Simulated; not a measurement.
# Co2Si6Y2, PBE: a self-consistent calculation at fixed positions

Program: an electronic-structure code (development build), plane waves with its own PAW datasets. The cell is a known structure type with other elements put in, then strained and with its atoms displaced. It was generated, and needn't be a real material.

## Input

Lengths are in Å, energies in eV and positions fractional. Keys for the starting density, mixing and convergence are left out.

```yaml
crystal:
  lattice:
    - [-4.018575, -0.049333, -0.004938]
    - [-0.048558, -3.999311, 0.010044]
    - [0.037183, 1.97299, 10.827491]
  atoms:
    - { symbol: Co, position: [0.470808, 0.669788, 0.229262] }
    - { symbol: Si, position: [0.004611, 0.556163, 0.119326] }
    - { symbol: "Y", position: [0.979888, 0.190041, 0.339272] }
    - { symbol: Si, position: [0.515537, 0.107847, 0.114862] }
    - { symbol: Si, position: [0.511437, 0.258868, 0.57624] }
    - { symbol: Co, position: [0.483429, 0.348768, 0.785607] }
    - { symbol: Si, position: [0.484687, 0.73882, 0.443337] }
    - { symbol: "Y", position: [0.975994, 0.797274, 0.651624] }
    - { symbol: Si, position: [0.035149, 0.469134, 0.889231] }
    - { symbol: Si, position: [0.496452, 0.915862, 0.894769] }
kpoints:
  mp_grid: { grid: [5, 5, 2], shift: [0.5, 0.5, 0.5] }
magnetization:
  spin_polarized: false
scf:
  occupations: { method: fermi_dirac }
  lower_state_search: "off"
hamiltonian:
  pseudopotentials: { kind: paw }
  xc: pbe
basis:
  ecutwfc: 420
```

## Result

- Free energy: -21770.1759 eV per cell, -2177.0176 eV per atom (its zero depends on the PAW datasets)
- Energy extrapolated to zero smearing: -21770.0774 eV per cell
- Valence electrons: 80
- k-points at the start of the run: 25
- Spin: not polarised

Electrons near each atom are the smooth valence density's integral over a sphere (radii in Å: Co 1.39, Si 1.40, Y 1.40). The spheres may overlap, only waves up to 11 Å⁻¹ are summed, and the values aren't ionic charges.

| Atom | Electrons |
|---|---|
| Co 1 | 17.12 |
| Si 2 | 3.43 |
| Y 3 | 8.90 |
| Si 4 | 3.41 |
| Si 5 | 3.59 |
| Co 6 | 17.20 |
| Si 7 | 3.55 |
| Y 8 | 8.93 |
| Si 9 | 3.51 |
| Si 10 | 3.43 |

Long-wave Fourier components of the smooth valence density, as its integral over the cell times exp(-iG·r), in electrons:

| h k l | d, Å | Re | Im |
|---|---|---|---|
| 0 0 1 | 10.832 | -1.15 | -0.51 |
| 0 0 2 | 5.416 | -29.9 | 1.76 |
| 1 0 0 | 4.018 | -18.5 | -2.58 |
| 0 1 0 | 3.936 | -11.4 | 1.13 |
| 0 1 -1 | 3.929 | -19.2 | 0.30 |
| 1 0 -1 | 3.770 | -8.02 | -1.50 |
| 1 0 1 | 3.764 | -10.0 | -2.28 |
| 0 0 3 | 3.611 | -5.74 | 3.53 |
| 0 1 1 | 3.506 | 8.76 | -2.95 |
| 0 1 -2 | 3.491 | -3.51 | 0.73 |
| 1 0 -2 | 3.231 | 17.4 | 5.30 |
| 1 0 2 | 3.223 | 18.8 | 0.54 |
| 0 1 2 | 2.946 | 25.1 | -1.99 |
| 0 1 -3 | 2.931 | 29.0 | 1.43 |

This state isn't known to be the ground state.
